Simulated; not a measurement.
# B4Ru2, HSE06: a self-consistent calculation at fixed positions

Program: an electronic-structure code (development build), plane waves with its own PAW datasets. The cell matches entry 1510818 of the Crystallography Open Database, at 1.048 times its volume per atom.

## Input

Lengths are in Å, energies in eV and positions fractional. Keys for the starting density, mixing and convergence are left out.

```yaml
crystal:
  lattice:
    - [4.717497, 0.0, 0.0]
    - [0.0, 2.909716, 0.0]
    - [0.0, 0.0, 4.108132]
  atoms:
    - { symbol: B, position: [0.059, 0.25, 0.639] }
    - { symbol: B, position: [0.441, 0.25, 0.639] }
    - { symbol: B, position: [0.559, 0.75, 0.361] }
    - { symbol: B, position: [0.941, 0.75, 0.361] }
    - { symbol: Ru, position: [0.25, 0.25, 0.1508] }
    - { symbol: Ru, position: [0.75, 0.75, 0.8492] }
kpoints:
  mp_grid: { grid: [3, 4, 3], shift: [0, 0, 0] }
magnetization:
  spin_polarized: false
scf:
  occupations: { method: fermi_dirac }
hamiltonian:
  pseudopotentials: { kind: paw }
  xc: hse06
basis:
  ecutwfc: 420
```

## Result

The hybrid ran on the mesh above. Its free energy and density were then corrected to a 4×6×5 mesh, by adding the change that a PBE run showed between the two meshes.

- Free energy: -12386.7802 eV per cell, -2064.4634 eV per atom (its zero depends on the PAW datasets)
- Valence electrons: 44
- k-points at the start of the run: 12
- Spin: not polarised

Electrons near each atom are the smooth valence density's integral over a sphere (radii in Å: B 1.15, Ru 1.40). The spheres may overlap, only waves up to 11 Å⁻¹ are summed, and the values aren't ionic charges.

| Atom | Electrons |
|---|---|
| B 1 | 3.18 |
| B 2 | 3.18 |
| B 3 | 3.18 |
| B 4 | 3.18 |
| Ru 5 | 15.62 |
| Ru 6 | 15.62 |

Long-wave Fourier components of the smooth valence density, as its integral over the cell times exp(-iG·r), in electrons:

| h k l | d, Å | Re | Im |
|---|---|---|---|
| 0 0 1 | 4.108 | 9.01 | 0.00 |
| 1 0 1 | 3.098 | -14.5 | 0.00 |
| 1 0 -1 | 3.098 | 14.5 | 0.00 |
| 1 1 0 | 2.477 | -17.0 | 0.00 |
| 1 -1 0 | 2.477 | 17.0 | 0.00 |
| 0 1 1 | 2.374 | -9.52 | 0.00 |
| 0 1 -1 | 2.374 | 9.52 | 0.00 |
| 2 0 0 | 2.359 | -12.3 | 0.00 |
| 1 1 1 | 2.121 | -6.68 | 0.00 |
| 1 1 -1 | 2.121 | -6.68 | 0.00 |
| 1 -1 1 | 2.121 | 6.68 | 0.00 |
| 1 -1 -1 | 2.121 | 6.68 | 0.00 |
| 0 0 2 | 2.054 | -4.45 | 0.00 |
| 2 0 1 | 2.046 | -7.83 | 0.00 |

This state isn't known to be the ground state.
